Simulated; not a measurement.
# C3H7Cl, PBEsol: a self-consistent calculation at fixed positions

Program: an electronic-structure code (development build), plane waves with its own PAW datasets. The system is an isolated atom, molecule or cluster in a periodic box.

## Input

Lengths are in Å, energies in eV and positions fractional. Keys for the starting density, mixing and convergence are left out.

```yaml
crystal:
  lattice:
    - [9.595537, 0.0, 0.0]
    - [0.0, 11.55449, 0.0]
    - [0.0, 0.0, 9.092262]
  atoms:
    - { symbol: C, position: [0.565614046, 0.475573044, 0.492388218] }
    - { symbol: C, position: [0.523827008, 0.350463629, 0.464749074] }
    - { symbol: C, position: [0.435308432, 0.546207642, 0.515596413] }
    - { symbol: H, position: [0.622153632, 0.507635146, 0.401404854] }
    - { symbol: H, position: [0.628015913, 0.481957082, 0.592165787] }
    - { symbol: H, position: [0.438905162, 0.347917109, 0.392574138] }
    - { symbol: H, position: [0.498489772, 0.310298299, 0.568011367] }
    - { symbol: H, position: [0.610986471, 0.308917742, 0.418162355] }
    - { symbol: H, position: [0.371984087, 0.545405429, 0.415389608] }
    - { symbol: Cl, position: [0.479231313, 0.691082258, 0.560275861] }
    - { symbol: H, position: [0.374063307, 0.511688791, 0.607425862] }
kpoints:
  mp_grid: { grid: [1, 1, 1], shift: [0.0, 0.0, 0.0] }
magnetization:
  spin_polarized: false
scf:
  occupations: { method: fixed }
  lower_state_search: "off"
hamiltonian:
  pseudopotentials: { kind: paw }
  xc: pbesol
basis:
  ecutwfc: 420
```

## Result

- Free energy: -1912.3515 eV per cell, -173.8501 eV per atom (its zero depends on the PAW datasets)
- Valence electrons: 26
- k-points at the start of the run: 1
- Spin: not polarised

Electrons near each atom are the smooth valence density's integral over a sphere (radii in Å: C 1.06, H 0.66, Cl 1.28). The spheres may overlap, only waves up to 11 Å⁻¹ are summed, and the values aren't ionic charges.

| Atom | Electrons |
|---|---|
| C 1 | 4.74 |
| C 2 | 4.75 |
| C 3 | 4.53 |
| H 4 | 0.92 |
| H 5 | 0.88 |
| H 6 | 0.93 |
| H 7 | 0.89 |
| H 8 | 0.92 |
| H 9 | 0.87 |
| Cl 10 | 6.35 |
| H 11 | 0.87 |

Long-wave Fourier components of the smooth valence density, as its integral over the cell times exp(-iG·r), in electrons:

| h k l | d, Å | Re | Im |
|---|---|---|---|
| 0 1 0 | 11.555 | -17.2 | 1.46 |
| 1 0 0 | 9.595 | -22.5 | 0.00 |
| 0 0 1 | 9.092 | -22.8 | 1.21 |
| 1 1 0 | 7.382 | 16.9 | -1.51 |
| 1 -1 0 | 7.382 | 12.1 | 1.15 |
| 0 1 1 | 7.145 | 11.9 | -1.43 |
| 0 1 -1 | 7.145 | 18.5 | -0.85 |
| 1 0 1 | 6.600 | 20.6 | -1.23 |
| 1 0 -1 | 6.600 | 19.0 | 1.09 |
| 0 2 0 | 5.777 | 2.39 | 0.06 |
| 1 1 1 | 5.731 | -12.4 | 1.60 |
| 1 1 -1 | 5.731 | -17.6 | 0.86 |
| 1 -1 1 | 5.731 | -14.2 | -0.69 |
| 1 -1 -1 | 5.731 | -7.33 | -0.98 |

This state isn't known to be the ground state.
